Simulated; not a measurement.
# Cu2C2O6, r2SCAN: a self-consistent calculation at fixed positions

Program: an electronic-structure code (development build), plane waves with its own PAW datasets. The cell is strained, with displaced atoms. It was generated, and needn't be a real material.

## Input

Lengths are in Å, energies in eV and positions fractional. Keys for the starting density, mixing and convergence are left out.

```yaml
crystal:
  lattice:
    - [4.814097, 0.011863, -0.015527]
    - [-2.396775, 4.253493, -0.029178]
    - [-0.023554, -2.885507, 5.22509]
  atoms:
    - { symbol: Cu, position: [0.01322, 0.013279, 0.002933] }
    - { symbol: Cu, position: [0.481626, 0.989277, 0.48615] }
    - { symbol: C, position: [0.270035, 0.507107, 0.773344] }
    - { symbol: C, position: [0.748695, 0.494517, 0.254659] }
    - { symbol: O, position: [0.518883, 0.510365, 0.735448] }
    - { symbol: O, position: [0.301251, 0.802659, 0.77085] }
    - { symbol: O, position: [0.966355, 0.222172, 0.73966] }
    - { symbol: O, position: [0.491821, 0.500463, 0.252553] }
    - { symbol: O, position: [0.781972, 0.240105, 0.251088] }
    - { symbol: O, position: [0.024991, 0.791936, 0.256917] }
kpoints:
  mp_grid: { grid: [5, 5, 4], shift: [0.0, 0.0, 0.5] }
magnetization:
  spin_polarized: false
scf:
  occupations: { method: cold, width: 0.2314 }
  lower_state_search: "off"
hamiltonian:
  pseudopotentials: { kind: paw }
  xc: r2scan
basis:
  ecutwfc: 500
```

## Result

- Free energy: -17170.5485 eV per cell, -1717.0548 eV per atom (its zero depends on the PAW datasets)
- Energy extrapolated to zero smearing: -17170.5539 eV per cell
- Valence electrons: 82
- k-points at the start of the run: 50
- Spin: not polarised

Electrons near each atom are the smooth valence density's integral over a sphere (radii in Å: Cu 1.40, C 1.06, O 0.95). The spheres may overlap, only waves up to 11 Å⁻¹ are summed, and the values aren't ionic charges.

| Atom | Electrons |
|---|---|
| Cu 1 | 18.13 |
| Cu 2 | 18.12 |
| C 3 | 5.59 |
| C 4 | 5.54 |
| O 5 | 6.02 |
| O 6 | 5.78 |
| O 7 | 5.78 |
| O 8 | 5.98 |
| O 9 | 5.87 |
| O 10 | 5.78 |

Long-wave Fourier components of the smooth valence density, as the integral over the cell of the density times exp(-iG·r), in electrons:

| h k l | d, Å | Re | Im |
|---|---|---|---|
| 0 0 1 | 5.200 | -0.09 | -1.88 |
| 0 1 -1 | 4.127 | 0.78 | -0.91 |
| 1 0 0 | 4.041 | -0.96 | -2.40 |
| 1 -1 0 | 4.037 | 0.63 | 0.53 |
| 1 0 -1 | 3.720 | 19.3 | 1.13 |
| 0 1 0 | 3.711 | 20.6 | -0.26 |
| 1 -1 1 | 3.691 | 17.2 | 1.50 |
| 0 1 -2 | 2.901 | 39.1 | -2.44 |
| 1 -1 -1 | 2.848 | 37.8 | 0.47 |
| 1 0 1 | 2.838 | 37.2 | -1.90 |
| 0 0 2 | 2.600 | -0.19 | 2.77 |
| 1 0 -2 | 2.522 | -0.69 | -0.69 |
| 1 -1 2 | 2.504 | 0.12 | -5.89 |
| 0 1 1 | 2.496 | 0.07 | -2.11 |

This state isn't known to be the ground state.
